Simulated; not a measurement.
# RhF6Cd, PBE +U: a self-consistent calculation at fixed positions

Program: an electronic-structure code (development build), plane waves with its own PAW datasets. The cell is a known structure type with other elements put in, at an estimated volume. It was generated, and needn't be a real material.

## Input

Lengths are in Å, energies in eV and positions fractional. Keys for the starting density, mixing and convergence are left out.

```yaml
crystal:
  lattice:
    - [2.528546, 4.379563, 0.0]
    - [-2.528546, 4.379563, 0.0]
    - [0.0, -2.919709, 4.677982]
  atoms:
    - { symbol: Rh, position: [0.0, 0.0, 0.0] }
    - { symbol: F, position: [0.234, 0.644, 0.745] }
    - { symbol: F, position: [0.867, 0.234, 0.745] }
    - { symbol: F, position: [0.644, 0.867, 0.745] }
    - { symbol: F, position: [0.766, 0.356, 0.255] }
    - { symbol: F, position: [0.133, 0.766, 0.255] }
    - { symbol: F, position: [0.356, 0.133, 0.255] }
    - { symbol: Cd, position: [0.5, 0.5, 0.5] }
kpoints:
  mp_grid: { grid: [4, 4, 4], shift: [0.0, 0.0, 0.0] }
magnetization:
  spin_polarized: true
  magnetic_field: -163.28
scf:
  occupations: { method: gaussian, width: 0.296 }
hamiltonian:
  pseudopotentials: { kind: paw }
  xc: pbe
  hubbard: { projectors: atomic, sites: [{ species: Rh, l: d, u_eff: 1.69 }] }
basis:
  ecutwfc: 420
```

## Result

- Free energy: -19501.8423 eV per cell, -2437.7303 eV per atom (its zero depends on the PAW datasets)
- Energy extrapolated to zero smearing: -19501.7373 eV per cell
- Valence electrons: 79
- k-points at the start of the run: 36 (the crystal's symmetry wasn't imposed)
- Spin: collinear
- Total spin moment of the cell: about -1.0 μB

Electrons near each atom are the smooth valence density's integral over a sphere (radii in Å: Rh 1.40, F 0.96, Cd 1.40). The spheres may overlap, only waves up to 11 Å⁻¹ are summed, and the values aren't ionic charges. The spin moments are the program's own, from other spheres that don't overlap.

| Atom | Electrons | Spin moment, μB |
|---|---|---|
| Rh 1 | 16.96 | -0.48 |
| F 2 | 6.76 | -0.05 |
| F 3 | 6.76 | -0.05 |
| F 4 | 6.76 | -0.05 |
| F 5 | 6.76 | -0.05 |
| F 6 | 6.76 | -0.05 |
| F 7 | 6.76 | -0.05 |
| Cd 8 | 19.54 | -0.03 |

Eigenvalues of the Hubbard occupation matrices (spin up; spin down):

- Rh 1 4d: 0.56 0.56 0.81 0.86 0.86; 0.57 0.57 0.99 0.99 0.99

Long-wave Fourier components of the smooth valence density, as its integral over the cell times exp(-iG·r), in electrons:

| h k l | d, Å | Re | Im |
|---|---|---|---|
| 0 0 1 | 4.678 | -4.23 | 0.00 |
| 0 1 0 | 4.181 | -1.15 | 0.00 |
| 1 0 0 | 4.181 | -1.15 | 0.00 |
| 1 1 -1 | 4.181 | -1.15 | 0.00 |
| 0 1 -1 | 3.715 | 33.4 | 0.00 |
| 1 0 -1 | 3.715 | 33.4 | 0.00 |
| 1 1 0 | 3.715 | 33.4 | 0.00 |
| 0 1 1 | 2.738 | 16.7 | 0.00 |
| 1 0 1 | 2.738 | 16.7 | 0.00 |
| 1 1 -2 | 2.738 | 16.7 | 0.00 |
| 1 -1 0 | 2.529 | 7.64 | 0.00 |
| 2 1 -1 | 2.529 | 7.64 | 0.00 |
| 1 2 -1 | 2.529 | 7.64 | 0.00 |
| 0 1 -2 | 2.363 | -4.58 | 0.00 |

This state isn't known to be the ground state.
